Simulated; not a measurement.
# Be4F8, r2SCAN: a self-consistent calculation at fixed positions

Program: an electronic-structure code (development build), plane waves with its own PAW datasets. The cell is a known structure type with other elements put in, at an estimated volume. It was generated, and needn't be a real material.

## Input

Lengths are in Å, energies in eV and positions fractional. Keys for the starting density, mixing and convergence are left out.

```yaml
crystal:
  lattice:
    - [4.233818, 0.0, 0.0]
    - [0.0, 4.664253, 0.0]
    - [0.0, 0.0, 7.516338]
  atoms:
    - { symbol: Be, position: [0.234, 0.0083, 0.1311] }
    - { symbol: Be, position: [0.266, 0.9917, 0.6311] }
    - { symbol: Be, position: [0.734, 0.4917, 0.8689] }
    - { symbol: Be, position: [0.766, 0.5083, 0.3689] }
    - { symbol: F, position: [0.971, 0.083, 0.982] }
    - { symbol: F, position: [0.529, 0.917, 0.482] }
    - { symbol: F, position: [0.471, 0.417, 0.018] }
    - { symbol: F, position: [0.029, 0.583, 0.518] }
    - { symbol: F, position: [0.067, 0.246, 0.279] }
    - { symbol: F, position: [0.433, 0.754, 0.779] }
    - { symbol: F, position: [0.567, 0.254, 0.721] }
    - { symbol: F, position: [0.933, 0.746, 0.221] }
kpoints:
  mp_grid: { grid: [4, 4, 3], shift: [0.0, 0.0, 0.0] }
magnetization:
  spin_polarized: false
scf:
  occupations: { method: fermi_dirac }
  lower_state_search: "off"
hamiltonian:
  pseudopotentials: { kind: paw }
  xc: r2scan
basis:
  ecutwfc: 500
```

## Result

- Free energy: -6856.5590 eV per cell, -571.3799 eV per atom (its zero depends on the PAW datasets)
- Energy extrapolated to zero smearing: -6856.5590 eV per cell
- Valence electrons: 64
- k-points at the start of the run: 18
- Spin: not polarised

Electrons near each atom are the smooth valence density's integral over a sphere (radii in Å: Be 1.31, F 0.96). The spheres may overlap, only waves up to 11 Å⁻¹ are summed, and the values aren't ionic charges.

| Atom | Electrons |
|---|---|
| Be 1 | 2.39 |
| Be 2 | 2.39 |
| Be 3 | 2.39 |
| Be 4 | 2.39 |
| F 5 | 6.74 |
| F 6 | 6.74 |
| F 7 | 6.74 |
| F 8 | 6.74 |
| F 9 | 6.75 |
| F 10 | 6.75 |
| F 11 | 6.75 |
| F 12 | 6.75 |

Long-wave Fourier components of the smooth valence density, as its integral over the cell times exp(-iG·r), in electrons:

| h k l | d, Å | Re | Im |
|---|---|---|---|
| 0 1 1 | 3.963 | 0.00 | -8.07 |
| 0 1 -1 | 3.963 | 0.00 | -8.07 |
| 0 0 2 | 3.758 | 0.92 | 0.00 |
| 1 0 1 | 3.689 | 0.00 | -19.7 |
| 1 0 -1 | 3.689 | 0.00 | 19.7 |
| 1 1 0 | 3.135 | 0.00 | 2.09 |
| 1 -1 0 | 3.135 | 0.00 | 2.09 |
| 0 1 2 | 2.926 | 0.00 | 3.66 |
| 0 1 -2 | 2.926 | 0.00 | -3.66 |
| 1 1 1 | 2.893 | 18.8 | 9.14 |
| 1 1 -1 | 2.893 | 18.8 | -9.14 |
| 1 -1 1 | 2.893 | 18.8 | -9.14 |
| 1 -1 -1 | 2.893 | 18.8 | 9.14 |
| 1 0 2 | 2.811 | 1.52 | 0.00 |

This state isn't known to be the ground state.
